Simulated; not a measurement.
# P5SbAg6Ca6, revPBE: a self-consistent calculation at fixed positions

Program: an electronic-structure code (development build), plane waves with its own PAW datasets. The cell is a crystal's, with a point defect. It was generated, and needn't be a real material.

## Input

Lengths are in Å, energies in eV and positions fractional. Keys for the starting density, mixing and convergence are left out.

```yaml
crystal:
  lattice:
    - [7.06948, -0.07639, -0.034869]
    - [-3.600896, 6.26572, -0.013367]
    - [-0.041319, -0.042145, 8.382233]
  atoms:
    - { symbol: P, position: [0.332401, 0.666387, 0.000225] }
    - { symbol: P, position: [0.323171, 0.668942, 0.501861] }
    - { symbol: Sb, position: [0.674455, 0.324488, 0.998689] }
    - { symbol: P, position: [0.668, 0.336746, 0.498041] }
    - { symbol: Ag, position: [0.243183, 0.003639, 0.982226] }
    - { symbol: Ag, position: [0.253661, 0.997898, 0.50041] }
    - { symbol: Ag, position: [0.742312, 0.747797, 0.994145] }
    - { symbol: Ag, position: [0.752812, 0.748824, 0.503973] }
    - { symbol: Ag, position: [0.983713, 0.238976, 0.001435] }
    - { symbol: Ag, position: [0.995083, 0.246366, 0.489139] }
    - { symbol: Ca, position: [0.573671, 0.997596, 0.241145] }
    - { symbol: Ca, position: [0.588936, 0.001115, 0.763619] }
    - { symbol: Ca, position: [0.406946, 0.419694, 0.250579] }
    - { symbol: Ca, position: [0.402228, 0.402021, 0.750604] }
    - { symbol: Ca, position: [0.001454, 0.599896, 0.245814] }
    - { symbol: Ca, position: [0.983572, 0.577372, 0.750993] }
    - { symbol: P, position: [0.006092, 0.991368, 0.237812] }
    - { symbol: P, position: [0.003781, 0.999139, 0.745795] }
kpoints:
  mp_grid: { grid: [3, 3, 2], shift: [0.5, 0.5, 0.5] }
magnetization:
  spin_polarized: false
scf:
  occupations: { method: fermi_dirac, width: 0.0602 }
  lower_state_search: "off"
hamiltonian:
  pseudopotentials: { kind: paw }
  xc: revpbe
basis:
  ecutwfc: 420
```

## Result

- Free energy: -66790.0799 eV per cell, -3710.5600 eV per atom (its zero depends on the PAW datasets)
- Energy extrapolated to zero smearing: -66790.0798 eV per cell
- Valence electrons: 214
- k-points at the start of the run: 9
- Spin: not polarised

Electrons near each atom are the smooth valence density's integral over a sphere (radii in Å: P 1.39, Sb 1.40, Ag 1.40, Ca 1.40). The spheres may overlap, only waves up to 11 Å⁻¹ are summed, and the values aren't ionic charges.

| Atom | Electrons |
|---|---|
| P 1 | 4.50 |
| P 2 | 4.46 |
| Sb 3 | 13.51 |
| P 4 | 4.47 |
| Ag 5 | 18.16 |
| Ag 6 | 18.08 |
| Ag 7 | 18.12 |
| Ag 8 | 18.05 |
| Ag 9 | 18.18 |
| Ag 10 | 18.04 |
| Ca 11 | 8.50 |
| Ca 12 | 8.53 |
| Ca 13 | 8.48 |
| Ca 14 | 8.50 |
| Ca 15 | 8.53 |
| Ca 16 | 8.52 |
| P 17 | 4.45 |
| P 18 | 4.50 |

Long-wave Fourier components of the smooth valence density, as its integral over the cell times exp(-iG·r), in electrons:

| h k l | d, Å | Re | Im |
|---|---|---|---|
| 0 0 1 | 8.382 | 11.1 | 1.87 |
| 0 1 0 | 6.226 | 19.8 | -7.93 |
| 1 -1 0 | 6.204 | 16.3 | -8.17 |
| 1 0 0 | 6.091 | 18.4 | 9.51 |
| 0 1 -1 | 5.022 | -1.89 | -9.91 |
| 1 -1 -1 | 4.996 | -7.77 | -6.36 |
| 1 -1 1 | 4.978 | -2.11 | -3.79 |
| 0 1 1 | 4.974 | -2.24 | -6.61 |
| 1 0 -1 | 4.959 | -4.06 | 10.4 |
| 1 0 1 | 4.896 | -5.03 | 8.76 |
| 0 0 2 | 4.191 | 62.8 | 5.26 |
| 1 -2 0 | 3.613 | -22.2 | -33.1 |
| 1 1 0 | 3.546 | -19.2 | -32.5 |
| 2 -1 0 | 3.534 | -22.3 | 27.4 |

This state isn't known to be the ground state.
